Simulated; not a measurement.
# LuRhF6, PBE with spin-orbit coupling: a self-consistent calculation at fixed positions

Program: an electronic-structure code (development build), plane waves with its own PAW datasets. The cell is a known structure type with other elements put in, at an estimated volume. It was generated, and needn't be a real material.

## Input

Lengths are in Å, energies in eV and positions fractional. Keys for the starting density, mixing and convergence are left out.

```yaml
crystal:
  lattice:
    - [2.603942, 4.510156, 0.0]
    - [-2.603942, 4.510156, 0.0]
    - [0.0, -3.006771, 4.688587]
  atoms:
    - { symbol: Lu, position: [0.5, 0.5, 0.5] }
    - { symbol: Rh, position: [0.0, 0.0, 0.0], spin: 1, spin_axis: [0.0, -0.53983, 0.84178] }
    - { symbol: F, position: [0.2352, 0.8902, 0.7615] }
    - { symbol: F, position: [0.6361, 0.2352, 0.7615] }
    - { symbol: F, position: [0.8902, 0.6361, 0.7615] }
    - { symbol: F, position: [0.7648, 0.1098, 0.2385] }
    - { symbol: F, position: [0.3639, 0.7648, 0.2385] }
    - { symbol: F, position: [0.1098, 0.3639, 0.2385] }
kpoints:
  mp_grid: { grid: [4, 4, 4], shift: [0.0, 0.0, 0.0] }
magnetization:
  noncollinear: true
  spin_orbit: true
scf:
  occupations: { method: fermi_dirac }
hamiltonian:
  pseudopotentials: { kind: paw_fr }
  xc: pbe
total_charge: -1
basis:
  ecutwfc: 420
```

## Result

- Free energy: -25999.8192 eV per cell, -3249.9774 eV per atom (its zero depends on the PAW datasets)
- Energy extrapolated to zero smearing: -25999.7654 eV per cell
- Valence electrons: 85
- k-points at the start of the run: 36
- Spin: spinor wavefunctions
- Total spin moment of the cell: about (0.0, -0.5, 0.8) μB

Electrons near each atom are the smooth valence density's integral over a sphere (radii in Å: Lu 1.40, Rh 1.40, F 0.96). The spheres may overlap, only waves up to 11 Å⁻¹ are summed, and the values aren't ionic charges. The spin moments are the program's own, under a smooth weight round each atom that overlaps its neighbours', so an atom can show some of a neighbour's spin and they needn't add up to the total.

| Atom | Electrons | Spin moment (x, y, z), μB |
|---|---|---|
| Lu 1 | 23.33 | 0.00, -0.03, 0.04 |
| Rh 2 | 17.36 | 0.00, -0.36, 0.56 |
| F 3 | 6.81 | 0.00, -0.04, 0.07 |
| F 4 | 6.81 | 0.00, -0.04, 0.07 |
| F 5 | 6.81 | 0.00, -0.04, 0.07 |
| F 6 | 6.81 | 0.00, -0.04, 0.07 |
| F 7 | 6.81 | 0.00, -0.04, 0.07 |
| F 8 | 6.81 | 0.00, -0.04, 0.07 |

Long-wave Fourier components of the smooth valence density, as its integral over the cell times exp(-iG·r), in electrons:

| h k l | d, Å | Re | Im |
|---|---|---|---|
| 0 0 1 | 4.689 | -4.24 | 0.00 |
| 0 1 0 | 4.295 | -4.32 | 0.00 |
| 1 0 0 | 4.295 | -4.32 | 0.00 |
| 1 1 -1 | 4.295 | -4.32 | 0.00 |
| 0 1 -1 | 3.796 | 36.7 | 0.00 |
| 1 0 -1 | 3.796 | 36.7 | 0.00 |
| 1 1 0 | 3.796 | 36.7 | 0.00 |
| 0 1 1 | 2.773 | 22.5 | 0.00 |
| 1 0 1 | 2.773 | 22.5 | 0.00 |
| 1 1 -2 | 2.773 | 22.5 | 0.00 |
| 1 -1 0 | 2.604 | 11.1 | 0.00 |
| 1 2 -1 | 2.604 | 11.1 | 0.00 |
| 2 1 -1 | 2.604 | 11.1 | 0.00 |
| 0 1 -2 | 2.387 | -7.61 | 0.00 |

This state isn't known to be the ground state.
